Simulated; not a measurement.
# Cr3B4, PBE: a self-consistent calculation at fixed positions

Program: an electronic-structure code (development build), plane waves with its own PAW datasets. The cell is disordered. It was generated, and needn't be a real material.

## Input

Lengths are in Å, energies in eV and positions fractional. Keys for the starting density, mixing and convergence are left out.

```yaml
crystal:
  lattice:
    - [3.565011, 0.165744, 0.085586]
    - [-0.443811, 4.207679, 0.580134]
    - [-0.199725, 0.996469, 3.991842]
  atoms:
    - { symbol: Cr, position: [0.018888, 0.154842, 0.247784] }
    - { symbol: Cr, position: [0.672218, 0.644322, 0.353661] }
    - { symbol: B, position: [0.078674, 0.624231, 0.784365] }
    - { symbol: B, position: [0.101031, 0.28352, 0.67094] }
    - { symbol: Cr, position: [0.524692, 0.969971, 0.702695] }
    - { symbol: B, position: [0.643021, 0.365211, 0.8651] }
    - { symbol: B, position: [0.172011, 0.642582, 0.174909] }
kpoints:
  mp_grid: { grid: [5, 5, 5], shift: [0.0, 0.0, 0.5] }
magnetization:
  spin_polarized: false
scf:
  occupations: { method: fermi_dirac }
  lower_state_search: "off"
hamiltonian:
  pseudopotentials: { kind: paw }
  xc: pbe
basis:
  ecutwfc: 420
```

## Result

- Free energy: -10754.0850 eV per cell, -1536.2979 eV per atom (its zero depends on the PAW datasets)
- Energy extrapolated to zero smearing: -10754.0062 eV per cell
- Valence electrons: 54
- k-points at the start of the run: 63
- Spin: not polarised

Electrons near each atom are the smooth valence density's integral over a sphere (radii in Å: Cr 1.40, B 1.15). The spheres may overlap, only waves up to 11 Å⁻¹ are summed, and the values aren't ionic charges.

| Atom | Electrons |
|---|---|
| Cr 1 | 14.40 |
| Cr 2 | 14.59 |
| B 3 | 3.52 |
| B 4 | 3.41 |
| Cr 5 | 14.29 |
| B 6 | 3.26 |
| B 7 | 3.55 |

Long-wave Fourier components of the smooth valence density, as its integral over the cell times exp(-iG·r), in electrons:

| h k l | d, Å | Re | Im |
|---|---|---|---|
| 0 1 0 | 3.953 | 5.97 | 1.21 |
| 0 0 1 | 3.818 | -8.01 | -5.92 |
| 1 0 0 | 3.564 | -2.15 | 7.56 |
| 0 1 1 | 3.473 | -1.79 | 2.84 |
| 1 -1 0 | 2.721 | 3.98 | 7.87 |
| 1 0 1 | 2.615 | 7.97 | -17.3 |
| 1 0 -1 | 2.596 | 1.26 | 7.87 |
| 1 1 0 | 2.580 | -7.57 | -14.2 |
| 1 -1 -1 | 2.539 | -6.64 | 18.4 |
| 1 1 1 | 2.439 | -6.67 | -3.94 |
| 0 1 -1 | 2.342 | 1.75 | -9.81 |
| 0 2 1 | 2.107 | -15.7 | 12.8 |
| 0 1 2 | 2.046 | -11.9 | -5.11 |
| 1 -1 1 | 1.991 | -0.56 | -15.6 |

This state isn't known to be the ground state.
